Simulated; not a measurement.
# Sn6Zr3N4, a composed functional: a self-consistent calculation at fixed positions

Program: an electronic-structure code (development build), plane waves with its own PAW datasets. The cell is a slab in vacuum. It was generated, and needn't be a real material.

## Input

Lengths are in Å, energies in eV and positions fractional. Keys for the starting density, mixing and convergence are left out.

```yaml
crystal:
  lattice:
    - [4.046054, 0.0, 0.0]
    - [0.046449, -3.998194, 0.0]
    - [0.0, 0.0, 29.92900941]
  atoms:
    - { symbol: Sn, position: [0.426277, 0.853298, 0.60443214] }
    - { symbol: Sn, position: [0.270152, 0.774188, 0.30905189] }
    - { symbol: Zr, position: [0.331419, 0.885316, 0.45943485] }
    - { symbol: Sn, position: [0.001596, 0.848601, 0.71599461] }
    - { symbol: Sn, position: [0.52723, 0.341037, 0.71037285] }
    - { symbol: Sn, position: [0.859846, 0.279925, 0.50167477] }
    - { symbol: Sn, position: [0.856386, 0.306285, 0.41275276] }
    - { symbol: "N", position: [0.275673, 0.282546, 0.37492349] }
    - { symbol: "N", position: [0.790475, 0.796886, 0.36557292] }
    - { symbol: "N", position: [0.422104, 0.300026, 0.55073392] }
    - { symbol: "N", position: [0.917713, 0.862074, 0.54878557] }
    - { symbol: Zr, position: [0.888243, 0.312075, 0.63581377] }
    - { symbol: Zr, position: [0.747114, 0.324259, 0.28400539] }
kpoints:
  mp_grid: { grid: [5, 5, 1], shift: [0.0, 0.5, 0.0] }
magnetization:
  spin_polarized: false
scf:
  occupations: { method: gaussian, width: 0.1503 }
  lower_state_search: "off"
hamiltonian:
  pseudopotentials: { kind: paw }
  xc: { exchange: { rpbe: 0.18, pbe: 0.82 }, correlation: pbe }
efield:
  axis: 3
  dipole_correction: true
basis:
  ecutwfc: 420
```

## Result

- Free energy: -50232.6130 eV per cell, -3864.0472 eV per atom (its zero depends on the PAW datasets)
- Energy extrapolated to zero smearing: -50232.5317 eV per cell
- Valence electrons: 140
- k-points at the start of the run: 13
- Spin: not polarised

Electrons near each atom are the smooth valence density's integral over a sphere (radii in Å: Sn 1.40, Zr 1.40, N 1.02). The spheres may overlap, only waves up to 11 Å⁻¹ are summed, and the values aren't ionic charges.

| Atom | Electrons |
|---|---|
| Sn 1 | 12.24 |
| Sn 2 | 12.27 |
| Zr 3 | 9.93 |
| Sn 4 | 12.35 |
| Sn 5 | 12.45 |
| Sn 6 | 12.41 |
| Sn 7 | 12.44 |
| N 8 | 4.53 |
| N 9 | 4.42 |
| N 10 | 4.46 |
| N 11 | 4.47 |
| Zr 12 | 10.06 |
| Zr 13 | 9.87 |

Long-wave Fourier components of the smooth valence density, as its integral over the cell times exp(-iG·r), in electrons:

| h k l | d, Å | Re | Im |
|---|---|---|---|
| 0 0 1 | 29.929 | -86.4 | 5.65 |
| 0 0 2 | 14.964 | -5.69 | -1.22 |
| 0 0 3 | 9.976 | 31.2 | -6.07 |
| 0 0 4 | 7.482 | 6.36 | 4.69 |
| 0 0 5 | 5.986 | -24.3 | 0.81 |
| 0 0 6 | 4.988 | -4.46 | 1.74 |
| 0 0 7 | 4.276 | 24.9 | -9.40 |
| 1 0 0 | 4.046 | 4.79 | 8.68 |
| 1 0 1 | 4.009 | -6.35 | -8.01 |
| 1 0 -1 | 4.009 | -2.01 | -3.96 |
| 0 1 0 | 3.998 | 3.82 | -11.3 |
| 0 1 1 | 3.963 | -4.60 | 14.7 |
| 0 1 -1 | 3.963 | -5.07 | 6.23 |
| 1 0 2 | 3.906 | 4.87 | 8.69 |

This state isn't known to be the ground state.
